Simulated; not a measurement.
# Cs2Sn2Sb2, r2SCAN: a self-consistent calculation at fixed positions

Program: an electronic-structure code (development build), plane waves with its own PAW datasets. The cell is a known structure type with other elements put in, then strained and with its atoms displaced. It was generated, and needn't be a real material.

## Input

Lengths are in Å, energies in eV and positions fractional. Keys for the starting density, mixing and convergence are left out.

```yaml
crystal:
  lattice:
    - [2.271674, 3.964308, 0.037275]
    - [-2.338572, 4.002932, -0.045296]
    - [0.249442, -0.013989, 14.029487]
  atoms:
    - { symbol: Cs, position: [0.341069, 0.328572, 0.710347] }
    - { symbol: Cs, position: [0.668831, 0.664737, 0.202527] }
    - { symbol: Sn, position: [0.969694, 0.021938, 0.001273] }
    - { symbol: Sn, position: [0.005579, 0.012418, 0.497137] }
    - { symbol: Sb, position: [0.315587, 0.353808, 0.390034] }
    - { symbol: Sb, position: [0.675231, 0.676442, 0.889679] }
kpoints:
  mp_grid: { grid: [5, 5, 2], shift: [0.0, 0.5, 0.0] }
magnetization:
  spin_polarized: false
scf:
  occupations: { method: fermi_dirac }
  lower_state_search: "off"
hamiltonian:
  pseudopotentials: { kind: paw }
  xc: r2scan
basis:
  ecutwfc: 500
```

## Result

- Free energy: -36449.7064 eV per cell, -6074.9511 eV per atom (its zero depends on the PAW datasets)
- Energy extrapolated to zero smearing: -36449.7058 eV per cell
- Valence electrons: 76
- k-points at the start of the run: 26
- Spin: not polarised

Electrons near each atom are the smooth valence density's integral over a sphere (radii in Å: Cs 1.40, Sn 1.40, Sb 1.40). The spheres may overlap, only waves up to 11 Å⁻¹ are summed, and the values aren't ionic charges.

| Atom | Electrons |
|---|---|
| Cs 1 | 6.70 |
| Cs 2 | 6.70 |
| Sn 3 | 12.10 |
| Sn 4 | 12.11 |
| Sb 5 | 13.07 |
| Sb 6 | 13.06 |

Long-wave Fourier components of the smooth valence density, as its integral over the cell times exp(-iG·r), in electrons:

| h k l | d, Å | Re | Im |
|---|---|---|---|
| 0 0 1 | 14.023 | 0.37 | -0.22 |
| 0 0 2 | 7.011 | 17.8 | 19.4 |
| 0 0 3 | 4.674 | -0.60 | -1.44 |
| 0 1 0 | 4.018 | 3.89 | -1.21 |
| 1 1 0 | 3.983 | 3.63 | 0.21 |
| 1 0 0 | 3.960 | 5.77 | 1.44 |
| 0 1 -1 | 3.895 | 5.20 | 14.6 |
| 1 0 1 | 3.841 | -5.61 | 18.2 |
| 1 1 -1 | 3.833 | -4.97 | -13.3 |
| 0 1 1 | 3.830 | -3.00 | 16.3 |
| 1 1 1 | 3.830 | 3.01 | -15.2 |
| 1 0 -1 | 3.781 | 4.35 | 19.7 |
| 0 1 -2 | 3.535 | 20.5 | 6.75 |
| 0 0 4 | 3.506 | 3.20 | 14.2 |

This state isn't known to be the ground state.
